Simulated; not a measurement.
# As2Se6Ag6, LDA: a self-consistent calculation at fixed positions

Program: an electronic-structure code (development build), plane waves with its own PAW datasets. The cell is a slab in vacuum. It was generated, and needn't be a real material.

## Input

Lengths are in Å, energies in eV and positions fractional. Keys for the starting density, mixing and convergence are left out.

```yaml
crystal:
  lattice:
    - [7.254817, 0.0, 0.0]
    - [0.19319, -11.122957, 0.0]
    - [0.0, 0.0, 12.235117]
  atoms:
    - { symbol: As, position: [0.846127, 0.249282, 0.193762] }
    - { symbol: As, position: [0.342539, 0.767128, 0.187475] }
    - { symbol: Se, position: [0.15466, 0.88995, 0.139007] }
    - { symbol: Se, position: [0.57334, 0.786612, 0.022453] }
    - { symbol: Se, position: [0.176465, 0.607718, 0.125134] }
    - { symbol: Se, position: [0.660298, 0.126522, 0.145992] }
    - { symbol: Se, position: [0.060301, 0.25106, 0.014768] }
    - { symbol: Se, position: [0.684028, 0.436137, 0.114429] }
    - { symbol: Ag, position: [0.068126, 0.542141, 0.312675] }
    - { symbol: Ag, position: [0.26663, 0.071683, 0.26236] }
    - { symbol: Ag, position: [0.864394, 0.655304, 0.111688] }
    - { symbol: Ag, position: [0.799969, 0.012295, 0.001047] }
    - { symbol: Ag, position: [0.787203, 0.92841, 0.252864] }
    - { symbol: Ag, position: [0.354937, 0.363739, 0.105705] }
kpoints:
  mp_grid: { grid: [3, 2, 1], shift: [0.0, 0.0, 0.0] }
magnetization:
  spin_polarized: false
scf:
  occupations: { method: methfessel_paxton, width: 0.1843 }
  lower_state_search: "off"
hamiltonian:
  pseudopotentials: { kind: paw }
  xc: lda
basis:
  ecutwfc: 420
```

## Result

- Free energy: -86583.7839 eV per cell, -6184.5560 eV per atom (its zero depends on the PAW datasets)
- Energy extrapolated to zero smearing: -86583.7928 eV per cell
- Valence electrons: 240
- k-points at the start of the run: 4
- Spin: not polarised

Electrons near each atom are the smooth valence density's integral over a sphere (radii in Å: As 1.40, Se 1.40, Ag 1.40). The spheres may overlap, only waves up to 11 Å⁻¹ are summed, and the values aren't ionic charges.

| Atom | Electrons |
|---|---|
| As 1 | 14.30 |
| As 2 | 14.53 |
| Se 3 | 15.35 |
| Se 4 | 14.79 |
| Se 5 | 15.20 |
| Se 6 | 15.43 |
| Se 7 | 14.76 |
| Se 8 | 14.89 |
| Ag 9 | 17.85 |
| Ag 10 | 17.81 |
| Ag 11 | 18.05 |
| Ag 12 | 17.92 |
| Ag 13 | 17.82 |
| Ag 14 | 17.92 |

Long-wave Fourier components of the smooth valence density, as the integral over the cell of the density times exp(-iG·r), in electrons:

| h k l | d, Å | Re | Im |
|---|---|---|---|
| 0 0 1 | 12.235 | 122 | -153 |
| 0 1 0 | 11.123 | 12.7 | 6.61 |
| 0 1 1 | 8.230 | 12.5 | -4.63 |
| 0 1 -1 | 8.230 | -2.63 | 4.18 |
| 1 0 0 | 7.254 | 26.0 | 9.93 |
| 1 0 1 | 6.240 | -5.30 | 2.33 |
| 1 0 -1 | 6.240 | 7.03 | 38.2 |
| 1 1 0 | 6.125 | -1.92 | 20.9 |
| 0 0 2 | 6.118 | -18.0 | -99.9 |
| 1 -1 0 | 6.028 | -17.3 | 22.3 |
| 0 2 0 | 5.561 | 5.52 | -4.55 |
| 1 1 1 | 5.477 | 27.7 | 2.32 |
| 1 1 -1 | 5.477 | -6.95 | 7.96 |
| 1 -1 1 | 5.407 | 0.14 | 48.5 |

This state isn't known to be the ground state.
